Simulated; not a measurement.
# O4Bi2ITa, PBE with spin-orbit coupling: a self-consistent calculation at fixed positions

Program: an electronic-structure code (development build), plane waves with its own PAW datasets. The cell is a known structure type with other elements put in, then strained and with its atoms displaced. It was generated, and needn't be a real material.

## Input

Lengths are in Å, energies in eV and positions fractional. Keys for the starting density, mixing and convergence are left out.

```yaml
crystal:
  lattice:
    - [3.804612, 0.047441, -0.001992]
    - [0.047441, 3.754543, 0.004526]
    - [-0.004892, 0.011116, 9.322895]
  atoms:
    - { symbol: O, position: [0.010104, 0.480133, 0.140842] }
    - { symbol: O, position: [0.484792, 0.980979, 0.145394] }
    - { symbol: O, position: [0.970142, 0.456216, 0.90441] }
    - { symbol: O, position: [0.552609, 0.044713, 0.871092] }
    - { symbol: Bi, position: [0.493178, 0.495947, 0.25626] }
    - { symbol: Bi, position: [0.548071, 0.477611, 0.735956] }
    - { symbol: I, position: [0.01848, 0.939232, 0.496899] }
    - { symbol: Ta, position: [0.014345, 0.973185, 0.019763] }
kpoints:
  mp_grid: { grid: [5, 5, 2], shift: [0.5, 0.0, 0.0] }
magnetization:
  noncollinear: true
  spin_orbit: true
scf:
  occupations: { method: fermi_dirac }
hamiltonian:
  pseudopotentials: { kind: paw_fr }
  xc: pbe
basis:
  ecutwfc: 420
```

## Result

- Free energy: -44615.4966 eV per cell, -5576.9371 eV per atom (its zero depends on the PAW datasets)
- Energy extrapolated to zero smearing: -44615.4079 eV per cell
- Valence electrons: 84
- k-points at the start of the run: 26
- Spin: spinor wavefunctions, with every site's spin moment under 0.01 μB

Electrons near each atom are the smooth valence density's integral over a sphere (radii in Å: O 0.95, Bi 1.40, I 1.40, Ta 1.40). The spheres may overlap, only waves up to 11 Å⁻¹ are summed, and the values aren't ionic charges.

| Atom | Electrons |
|---|---|
| O 1 | 5.79 |
| O 2 | 5.79 |
| O 3 | 5.69 |
| O 4 | 5.69 |
| Bi 5 | 13.02 |
| Bi 6 | 12.87 |
| I 7 | 15.14 |
| Ta 8 | 11.13 |

Long-wave Fourier components of the smooth valence density, as its integral over the cell times exp(-iG·r), in electrons:

| h k l | d, Å | Re | Im |
|---|---|---|---|
| 0 0 1 | 9.323 | 10.1 | -3.38 |
| 0 0 2 | 4.661 | -0.11 | -2.81 |
| 1 0 0 | 3.804 | 1.34 | 2.11 |
| 0 1 0 | 3.754 | -0.21 | 1.44 |
| 1 0 -1 | 3.523 | 3.65 | 3.08 |
| 1 0 1 | 3.521 | -7.23 | 0.48 |
| 0 1 1 | 3.485 | 0.19 | -5.31 |
| 0 1 -1 | 3.479 | -5.67 | -4.53 |
| 0 0 3 | 3.108 | -13.7 | 0.70 |
| 1 0 -2 | 2.949 | 35.6 | -2.50 |
| 1 0 2 | 2.946 | 30.4 | -3.93 |
| 0 1 2 | 2.927 | 30.6 | 5.42 |
| 0 1 -2 | 2.920 | 26.0 | 5.62 |
| 1 1 0 | 2.706 | 13.1 | 1.58 |

A later search on this cell and these settings reached a state 11 meV per atom lower, so the state above isn't the ground state.
